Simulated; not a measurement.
# Ge4Pt3FeSe4, PBEsol: a self-consistent calculation at fixed positions

Program: an electronic-structure code (development build), plane waves with its own PAW datasets. The cell is a crystal's, with a point defect. It was generated, and needn't be a real material.

## Input

Lengths are in Å, energies in eV and positions fractional. Keys for the starting density, mixing and convergence are left out.

```yaml
crystal:
  lattice:
    - [5.965991, 0.003829, -0.060344]
    - [0.003865, 6.130484, 0.106387]
    - [-0.060113, 0.104985, 5.95944]
  atoms:
    - { symbol: Ge, position: [0.388088, 0.139727, 0.616435] }
    - { symbol: Ge, position: [0.611296, 0.853213, 0.103687] }
    - { symbol: Ge, position: [0.131435, 0.137836, 0.135207] }
    - { symbol: Ge, position: [0.908917, 0.873313, 0.61429] }
    - { symbol: Pt, position: [0.016054, 0.753876, 0.975099] }
    - { symbol: Fe, position: [0.981012, 0.269104, 0.490533] }
    - { symbol: Pt, position: [0.492045, 0.770435, 0.496963] }
    - { symbol: Pt, position: [0.511064, 0.258052, 0.99373] }
    - { symbol: Se, position: [0.610757, 0.370898, 0.404444] }
    - { symbol: Se, position: [0.38379, 0.603953, 0.86952] }
    - { symbol: Se, position: [0.887004, 0.37824, 0.874926] }
    - { symbol: Se, position: [0.117921, 0.626877, 0.379725] }
kpoints:
  mp_grid: { grid: [3, 3, 3], shift: [0.5, 0.5, 0.5] }
magnetization:
  spin_polarized: false
scf:
  occupations: { method: fermi_dirac }
  lower_state_search: "off"
hamiltonian:
  pseudopotentials: { kind: paw }
  xc: pbesol
total_charge: 1
basis:
  ecutwfc: 420
```

## Result

- Free energy: -80328.0879 eV per cell, -6694.0073 eV per atom (its zero depends on the PAW datasets)
- Energy extrapolated to zero smearing: -80327.9295 eV per cell
- Valence electrons: 189
- k-points at the start of the run: 14
- Spin: not polarised

Electrons near each atom are the smooth valence density's integral over a sphere (radii in Å: Ge 1.40, Pt 1.40, Fe 1.40, Se 1.40). The spheres may overlap, only waves up to 11 Å⁻¹ are summed, and the values aren't ionic charges.

| Atom | Electrons |
|---|---|
| Ge 1 | 13.05 |
| Ge 2 | 12.88 |
| Ge 3 | 12.84 |
| Ge 4 | 13.00 |
| Pt 5 | 17.17 |
| Fe 6 | 15.80 |
| Pt 7 | 17.13 |
| Pt 8 | 17.24 |
| Se 9 | 15.15 |
| Se 10 | 15.28 |
| Se 11 | 15.13 |
| Se 12 | 15.13 |

Long-wave Fourier components of the smooth valence density, as its integral over the cell times exp(-iG·r), in electrons:

| h k l | d, Å | Re | Im |
|---|---|---|---|
| 0 1 0 | 6.128 | -9.23 | -0.47 |
| 1 0 0 | 5.965 | -1.57 | -2.67 |
| 0 0 1 | 5.956 | -1.92 | 4.19 |
| 0 1 1 | 4.348 | -2.31 | -1.13 |
| 1 1 0 | 4.278 | 5.00 | 2.13 |
| 1 -1 0 | 4.270 | -6.45 | -3.27 |
| 1 0 -1 | 4.258 | 1.06 | -0.64 |
| 0 1 -1 | 4.198 | -0.25 | 3.72 |
| 1 0 1 | 4.173 | -2.32 | -0.56 |
| 1 -1 -1 | 3.536 | 2.28 | -11.5 |
| 1 1 1 | 3.491 | -4.97 | 17.0 |
| 1 1 -1 | 3.458 | 2.83 | 10.2 |
| 1 -1 1 | 3.408 | 7.00 | -11.8 |
| 0 2 0 | 3.064 | -47.6 | 7.52 |

This state isn't known to be the ground state.
